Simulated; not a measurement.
# RbF2H, r2SCAN: a self-consistent calculation at fixed positions

Program: an electronic-structure code (development build), plane waves with its own PAW datasets. The cell is a known structure type with other elements put in, at an estimated volume, with no exact symmetry. It was generated, and needn't be a real material.

## Input

Lengths are in Å, energies in eV and positions fractional. Keys for the starting density, mixing and convergence are left out.

```yaml
crystal:
  lattice:
    - [0.00419461, -2.14604013, 3.35230716]
    - [1.36419058, -1.63038754, -3.33803283]
    - [5.88959813, -0.01294602, -0.00083973]
  atoms:
    - { symbol: Rb, position: [0.973931, 0.957674, 0.97563] }
    - { symbol: F, position: [0.609222, 0.161648, 0.277738] }
    - { symbol: F, position: [0.374583, 0.820651, 0.760048] }
    - { symbol: H, position: [0.51749, 0.962511, 0.506627] }
kpoints:
  mp_grid: { grid: [5, 6, 4], shift: [0.0, 0.0, 0.0] }
magnetization:
  spin_polarized: false
scf:
  occupations: { method: fermi_dirac, width: 0.0874 }
  lower_state_search: "off"
hamiltonian:
  pseudopotentials: { kind: paw }
  xc: r2scan
basis:
  ecutwfc: 500
```

## Result

- Free energy: -4916.2554 eV per cell, -1229.0639 eV per atom (its zero depends on the PAW datasets)
- Energy extrapolated to zero smearing: -4916.2554 eV per cell
- Valence electrons: 24
- k-points at the start of the run: 62
- Spin: not polarised

Electrons near each atom are the smooth valence density's integral over a sphere (radii in Å: Rb 1.40, F 0.96, H 0.66). The spheres may overlap, only waves up to 11 Å⁻¹ are summed, and the values aren't ionic charges.

| Atom | Electrons |
|---|---|
| Rb 1 | 7.53 |
| F 2 | 6.72 |
| F 3 | 6.73 |
| H 4 | 0.56 |

Long-wave Fourier components of the smooth valence density, as the integral over the cell of the density times exp(-iG·r), in electrons:

| h k l | d, Å | Re | Im |
|---|---|---|---|
| 0 0 1 | 5.405 | 5.28 | 1.16 |
| 1 0 0 | 3.398 | -4.39 | 0.38 |
| 0 1 1 | 3.383 | -6.64 | 2.55 |
| 1 -1 0 | 3.344 | -6.74 | -0.25 |
| 1 0 1 | 3.192 | 12.9 | 0.77 |
| 0 1 0 | 3.170 | 10.3 | 1.60 |
| 1 -1 -1 | 3.162 | 9.10 | -0.71 |
| 0 0 2 | 2.703 | -6.29 | 3.51 |
| 1 0 -1 | 2.639 | -2.51 | -1.05 |
| 0 1 2 | 2.638 | -0.50 | 2.60 |
| 1 -1 1 | 2.605 | 0.99 | 0.40 |
| 1 0 2 | 2.369 | 8.36 | 0.20 |
| 1 -1 -2 | 2.363 | 10.6 | 0.90 |
| 0 1 -1 | 2.356 | 10.4 | 1.63 |

This state isn't known to be the ground state.
